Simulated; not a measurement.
# Na2Se2F2, r2SCAN: a self-consistent calculation at fixed positions

Program: an electronic-structure code (development build), plane waves with its own PAW datasets. The cell is a known structure type with other elements put in, at an estimated volume. It was generated, and needn't be a real material.

## Input

Lengths are in Å, energies in eV and positions fractional. Keys for the starting density, mixing and convergence are left out.

```yaml
crystal:
  lattice:
    - [2.881006, 2.934079, 0.0]
    - [2.881006, -2.934079, 0.0]
    - [1.666813, 0.0, -6.779396]
  atoms:
    - { symbol: Na, position: [0.30035, 0.30035, 0.78892] }
    - { symbol: Na, position: [0.69965, 0.69965, 0.21108] }
    - { symbol: Se, position: [0.86221, 0.86221, 0.61727] }
    - { symbol: Se, position: [0.13779, 0.13779, 0.38273] }
    - { symbol: F, position: [0.2581, 0.7419, 0.0] }
    - { symbol: F, position: [0.7419, 0.2581, 0.0] }
kpoints:
  mp_grid: { grid: [5, 5, 3], shift: [0.5, 0.5, 0.0] }
magnetization:
  spin_polarized: false
scf:
  occupations: { method: cold, width: 0.2094 }
  lower_state_search: "off"
hamiltonian:
  pseudopotentials: { kind: paw }
  xc: r2scan
basis:
  ecutwfc: 500
```

## Result

- Free energy: -15554.4670 eV per cell, -2592.4112 eV per atom (its zero depends on the PAW datasets)
- Energy extrapolated to zero smearing: -15554.4581 eV per cell
- Valence electrons: 64
- k-points at the start of the run: 24
- Spin: not polarised

Electrons near each atom are the smooth valence density's integral over a sphere (radii in Å: Na 1.40, Se 1.40, F 0.96). The spheres may overlap, only waves up to 11 Å⁻¹ are summed, and the values aren't ionic charges.

| Atom | Electrons |
|---|---|
| Na 1 | 8.24 |
| Na 2 | 8.24 |
| Se 3 | 15.31 |
| Se 4 | 15.31 |
| F 5 | 6.65 |
| F 6 | 6.65 |

Long-wave Fourier components of the smooth valence density, as its integral over the cell times exp(-iG·r), in electrons:

| h k l | d, Å | Re | Im |
|---|---|---|---|
| 0 0 1 | 6.779 | -3.79 | 0.00 |
| 0 1 0 | 4.050 | 11.2 | 0.00 |
| 1 0 0 | 4.050 | 11.2 | 0.00 |
| 0 1 1 | 3.776 | -12.8 | 0.00 |
| 1 0 1 | 3.776 | -12.8 | 0.00 |
| 0 0 2 | 3.390 | 2.03 | 0.00 |
| 0 1 -1 | 3.239 | -13.6 | 0.00 |
| 1 0 -1 | 3.239 | -13.6 | 0.00 |
| 1 -1 0 | 2.934 | 23.5 | 0.00 |
| 0 1 2 | 2.853 | 26.1 | 0.00 |
| 1 0 2 | 2.853 | 26.1 | 0.00 |
| 1 1 1 | 2.836 | -10.6 | 0.00 |
| 1 1 0 | 2.798 | -3.14 | 0.00 |
| 1 -1 1 | 2.693 | -22.1 | 0.00 |

This state isn't known to be the ground state.
